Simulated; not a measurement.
# Se6Ga4, PBEsol: a self-consistent calculation at fixed positions

Program: an electronic-structure code (development build), plane waves with its own PAW datasets. The cell is strained, with displaced atoms. It was generated, and needn't be a real material.

## Input

Lengths are in Å, energies in eV and positions fractional. Keys for the starting density, mixing and convergence are left out.

```yaml
crystal:
  lattice:
    - [-6.910691, 0.002408, -0.022149]
    - [2.151566, -6.099978, 0.074226]
    - [3.474717, -0.063173, 5.738329]
  atoms:
    - { symbol: Se, position: [0.895653, 0.896578, 0.511864] }
    - { symbol: Se, position: [0.389636, 0.387217, 0.497243] }
    - { symbol: Se, position: [0.586328, 0.887974, 0.81467] }
    - { symbol: Se, position: [0.748695, 0.381657, 0.16638] }
    - { symbol: Ga, position: [0.270943, 0.001097, 0.492634] }
    - { symbol: Ga, position: [0.803309, 0.506717, 0.515188] }
    - { symbol: Ga, position: [0.57529, 0.994892, 0.158034] }
    - { symbol: Ga, position: [0.421694, 0.483708, 0.853881] }
    - { symbol: Se, position: [0.200737, 0.872528, 0.143303] }
    - { symbol: Se, position: [0.051847, 0.347335, 0.855624] }
kpoints:
  mp_grid: { grid: [3, 3, 3], shift: [0.0, 0.0, 0.5] }
magnetization:
  spin_polarized: false
scf:
  occupations: { method: fermi_dirac, width: 0.1098 }
  lower_state_search: "off"
hamiltonian:
  pseudopotentials: { kind: paw }
  xc: pbesol
basis:
  ecutwfc: 420
```

## Result

- Free energy: -47523.1435 eV per cell, -4752.3144 eV per atom (its zero depends on the PAW datasets)
- Energy extrapolated to zero smearing: -47523.1427 eV per cell
- Valence electrons: 148
- k-points at the start of the run: 14
- Spin: not polarised

Electrons near each atom are the smooth valence density's integral over a sphere (radii in Å: Se 1.40, Ga 1.40). The spheres may overlap, only waves up to 11 Å⁻¹ are summed, and the values aren't ionic charges.

| Atom | Electrons |
|---|---|
| Se 1 | 15.08 |
| Se 2 | 15.08 |
| Se 3 | 15.07 |
| Se 4 | 15.14 |
| Ga 5 | 12.24 |
| Ga 6 | 12.17 |
| Ga 7 | 12.15 |
| Ga 8 | 12.19 |
| Se 9 | 15.00 |
| Se 10 | 14.99 |

Long-wave Fourier components of the smooth valence density, as the integral over the cell of the density times exp(-iG·r), in electrons:

| h k l | d, Å | Re | Im |
|---|---|---|---|
| 0 1 0 | 6.098 | 2.70 | -2.95 |
| 0 0 1 | 5.726 | -7.57 | 1.70 |
| 1 0 0 | 5.666 | -12.0 | 2.12 |
| 1 0 -1 | 5.661 | -12.7 | 1.17 |
| 1 -1 -1 | 4.956 | 4.30 | 4.93 |
| 1 -1 0 | 4.885 | -0.56 | -8.14 |
| 0 1 1 | 4.221 | -0.17 | -15.3 |
| 0 1 -1 | 4.130 | -1.76 | 11.1 |
| 1 1 0 | 3.672 | -3.15 | -8.97 |
| 1 1 -1 | 3.640 | 5.54 | 8.47 |
| 2 -1 -1 | 3.379 | 1.73 | 2.41 |
| 1 0 1 | 3.295 | -2.79 | -1.97 |
| 1 0 -2 | 3.292 | 0.26 | -5.34 |
| 2 0 -1 | 3.258 | 18.1 | -71.5 |

This state isn't known to be the ground state.
